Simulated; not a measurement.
# Bi2Al2O6, r2SCAN: a self-consistent calculation at fixed positions

Program: an electronic-structure code (development build), plane waves with its own PAW datasets. The cell is a known structure type with other elements put in, at an estimated volume. It was generated, and needn't be a real material. It carries a charge of -1 e.

## Input

Lengths are in Å, energies in eV and positions fractional. Keys for the starting density, mixing and convergence are left out.

```yaml
crystal:
  lattice:
    - [0.0, 5.668209, 0.0]
    - [2.843772, -2.834105, 4.002549]
    - [2.866684, 2.834105, -4.002549]
  atoms:
    - { symbol: Bi, position: [0.0, 0.0, 0.0] }
    - { symbol: Bi, position: [0.5, 0.5, 0.5] }
    - { symbol: Al, position: [0.2487, 0.7516, 0.2542] }
    - { symbol: Al, position: [0.7513, 0.2484, 0.7458] }
    - { symbol: O, position: [0.2247, 0.2284, 0.2938] }
    - { symbol: O, position: [0.2901, 0.7716, 0.7062] }
    - { symbol: O, position: [0.7753, 0.7716, 0.7062] }
    - { symbol: O, position: [0.7099, 0.2284, 0.2938] }
    - { symbol: O, position: [0.2604, 0.321, 0.8002] }
    - { symbol: O, position: [0.7396, 0.679, 0.1998] }
kpoints:
  mp_grid: { grid: [4, 4, 4], shift: [0.0, 0.5, 0.0] }
magnetization:
  spin_polarized: false
scf:
  occupations: { method: fermi_dirac }
  lower_state_search: "off"
hamiltonian:
  pseudopotentials: { kind: paw }
  xc: r2scan
total_charge: -1
basis:
  ecutwfc: 500
```

## Result

- Free energy: -29292.3303 eV per cell, -2929.2330 eV per atom (its zero depends on the PAW datasets)
- Energy extrapolated to zero smearing: -29292.2878 eV per cell
- Valence electrons: 73
- k-points at the start of the run: 20
- Spin: not polarised

Electrons near each atom are the smooth valence density's integral over a sphere (radii in Å: Bi 1.40, Al 1.40, O 0.95). The spheres may overlap, only waves up to 11 Å⁻¹ are summed, and the values aren't ionic charges.

| Atom | Electrons |
|---|---|
| Bi 1 | 13.24 |
| Bi 2 | 14.08 |
| Al 3 | 1.71 |
| Al 4 | 1.71 |
| O 5 | 5.83 |
| O 6 | 5.83 |
| O 7 | 5.83 |
| O 8 | 5.83 |
| O 9 | 5.83 |
| O 10 | 5.83 |

Long-wave Fourier components of the smooth valence density, as the integral over the cell of the density times exp(-iG·r), in electrons:

| h k l | d, Å | Re | Im |
|---|---|---|---|
| 0 0 1 | 4.655 | -2.54 | 0.00 |
| 0 1 0 | 4.643 | -1.68 | 0.00 |
| 1 0 0 | 4.626 | -1.64 | 0.00 |
| 1 -1 1 | 4.626 | -1.64 | 0.00 |
| 1 0 1 | 4.023 | 27.4 | 0.00 |
| 1 -1 0 | 4.023 | 27.4 | 0.00 |
| 0 1 -1 | 4.003 | 26.4 | 0.00 |
| 0 1 1 | 2.855 | 4.50 | 0.00 |
| 1 0 -1 | 2.840 | 7.32 | 0.00 |
| 1 -1 2 | 2.840 | 7.32 | 0.00 |
| 1 1 0 | 2.834 | 7.49 | 0.00 |
| 1 -2 1 | 2.834 | 7.49 | 0.00 |
| 2 -1 1 | 2.834 | 6.70 | 0.00 |
| 1 0 2 | 2.432 | 5.65 | 0.00 |

This state isn't known to be the ground state.
